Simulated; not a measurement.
# Pt3Tb3K3, PBE: a self-consistent calculation at fixed positions

Program: an electronic-structure code (development build), plane waves with its own PAW datasets. The cell is a known structure type with other elements put in, at an estimated volume. It was generated, and needn't be a real material.

## Input

Lengths are in Å, energies in eV and positions fractional. Keys for the starting density, mixing and convergence are left out.

```yaml
crystal:
  lattice:
    - [8.23837874, 0.0, 0.0]
    - [-4.11918887, 7.13464651, 0.0]
    - [0.0, 0.0, 4.5275874]
  atoms:
    - { symbol: Pt, position: [0.3333, 0.6667, 0.5] }
    - { symbol: Pt, position: [0.6667, 0.3333, 0.5] }
    - { symbol: Tb, position: [0.2414, 0.0, 0.5], spin: 6.0 }
    - { symbol: Tb, position: [0.7586, 0.7586, 0.5], spin: -6.0 }
    - { symbol: Tb, position: [0.0, 0.2414, 0.5], spin: 6.0 }
    - { symbol: Pt, position: [0.0, 0.0, 0.0] }
    - { symbol: K, position: [0.58663, 0.0, 0.0] }
    - { symbol: K, position: [0.41337, 0.41337, 0.0] }
    - { symbol: K, position: [0.0, 0.58663, 0.0] }
kpoints:
  mp_grid: { grid: [3, 3, 4], shift: [0.0, 0.0, 0.5] }
magnetization:
  spin_polarized: true
scf:
  occupations: { method: methfessel_paxton, width: 0.1414 }
hamiltonian:
  pseudopotentials: { kind: paw }
  xc: pbe
basis:
  ecutwfc: 420
```

## Result

- Free energy: -72015.7662 eV per cell, -8001.7518 eV per atom (its zero depends on the PAW datasets)
- Energy extrapolated to zero smearing: -72015.7706 eV per cell
- Valence electrons: 138
- k-points at the start of the run: 18 (the crystal's symmetry wasn't imposed)
- Spin: collinear
- Total spin moment of the cell: about 6.1 μB

Electrons near each atom are the smooth valence density's integral over a sphere (radii in Å: Pt 1.40, Tb 1.40, K 1.40). The spheres may overlap, only waves up to 11 Å⁻¹ are summed, and the values aren't ionic charges. The spin moments are the program's own, from other spheres that don't overlap.

| Atom | Electrons | Spin moment, μB |
|---|---|---|
| Pt 1 | 16.85 | 0.00 |
| Pt 2 | 16.85 | 0.00 |
| Tb 3 | 16.72 | 5.75 |
| Tb 4 | 16.71 | -5.72 |
| Tb 5 | 16.72 | 5.75 |
| Pt 6 | 16.95 | 0.00 |
| K 7 | 7.91 | 0.01 |
| K 8 | 7.91 | 0.01 |
| K 9 | 7.91 | 0.01 |

Long-wave Fourier components of the smooth valence density, as its integral over the cell times exp(-iG·r), in electrons:

| h k l | d, Å | Re | Im |
|---|---|---|---|
| 0 1 0 | 7.135 | 13.2 | -0.01 |
| 1 0 0 | 7.135 | 13.2 | 0.00 |
| 1 -1 0 | 7.135 | 13.2 | 0.00 |
| 0 0 1 | 4.528 | -38.4 | 0.00 |
| 1 1 0 | 4.119 | 21.1 | -14.2 |
| 1 -2 0 | 4.119 | 21.1 | -14.2 |
| 2 -1 0 | 4.119 | 21.1 | 14.2 |
| 0 1 1 | 3.823 | 6.99 | 0.00 |
| 0 1 -1 | 3.823 | 6.99 | 0.01 |
| 1 0 1 | 3.823 | 7.00 | 0.00 |
| 1 0 -1 | 3.823 | 6.99 | 0.00 |
| 1 -1 1 | 3.823 | 7.00 | 0.00 |
| 1 -1 -1 | 3.823 | 7.00 | 0.00 |
| 0 2 0 | 3.567 | -1.71 | 0.00 |

A later search on this cell and these settings reached a state 2.0 meV per atom lower, so the state above isn't the ground state. An open f shell has many self-consistent states, and a run often ends in a higher one.
